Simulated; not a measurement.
# Ti4Cl2Y2, r2SCAN: a self-consistent calculation at fixed positions

Program: an electronic-structure code (development build), plane waves with its own PAW datasets. The cell is a known structure type with other elements put in, at an estimated volume. It was generated, and needn't be a real material.

## Input

Lengths are in Å, energies in eV and positions fractional. Keys for the starting density, mixing and convergence are left out.

```yaml
crystal:
  lattice:
    - [1.83945685, 3.18603131, 0.0]
    - [-1.83945685, 3.18603131, 0.0]
    - [0.0, 0.0, 12.83608584]
  atoms:
    - { symbol: Ti, position: [0.33333, 0.33334, 0.099] }
    - { symbol: Ti, position: [0.66666, 0.66667, 0.599] }
    - { symbol: Ti, position: [0.33333, 0.33334, 0.401] }
    - { symbol: Ti, position: [0.66667, 0.66667, 0.901] }
    - { symbol: Cl, position: [0.0, 0.0, 0.0] }
    - { symbol: Cl, position: [0.0, 0.0, 0.5] }
    - { symbol: "Y", position: [0.66667, 0.66666, 0.25] }
    - { symbol: "Y", position: [0.33334, 0.33333, 0.75] }
kpoints:
  mp_grid: { grid: [6, 6, 2], shift: [0.0, 0.0, 0.0] }
magnetization:
  spin_polarized: false
scf:
  occupations: { method: fermi_dirac, width: 0.0365 }
  lower_state_search: "off"
hamiltonian:
  pseudopotentials: { kind: paw }
  xc: r2scan
basis:
  ecutwfc: 500
```

## Result

- Free energy: -19901.6684 eV per cell, -2487.7086 eV per atom (its zero depends on the PAW datasets)
- Energy extrapolated to zero smearing: -19901.6486 eV per cell
- Valence electrons: 84
- k-points at the start of the run: 14
- Spin: not polarised

Electrons near each atom are the smooth valence density's integral over a sphere (radii in Å: Ti 1.40, Cl 1.28, Y 1.40). The spheres may overlap, only waves up to 11 Å⁻¹ are summed, and the values aren't ionic charges.

| Atom | Electrons |
|---|---|
| Ti 1 | 10.97 |
| Ti 2 | 10.97 |
| Ti 3 | 10.97 |
| Ti 4 | 10.97 |
| Cl 5 | 6.53 |
| Cl 6 | 6.53 |
| Y 7 | 9.15 |
| Y 8 | 9.15 |

Long-wave Fourier components of the smooth valence density, as its integral over the cell times exp(-iG·r), in electrons:

| h k l | d, Å | Re | Im |
|---|---|---|---|
| 0 0 2 | 6.418 | 6.94 | 0.00 |
| 0 0 4 | 3.209 | -5.59 | 0.00 |
| 0 1 0 | 3.186 | -13.5 | 0.00 |
| 1 0 0 | 3.186 | -13.5 | 0.00 |
| 1 1 0 | 3.186 | -13.5 | 0.00 |
| 0 1 1 | 3.092 | -5.75 | 0.00 |
| 0 1 -1 | 3.092 | 5.75 | 0.00 |
| 1 0 1 | 3.092 | -5.75 | 0.00 |
| 1 0 -1 | 3.092 | 5.75 | 0.00 |
| 1 1 1 | 3.092 | 5.75 | 0.00 |
| 1 1 -1 | 3.092 | -5.75 | 0.00 |
| 0 1 2 | 2.854 | 6.85 | 0.00 |
| 0 1 -2 | 2.854 | 6.85 | 0.00 |
| 1 0 2 | 2.854 | 6.85 | 0.00 |

This state isn't known to be the ground state.
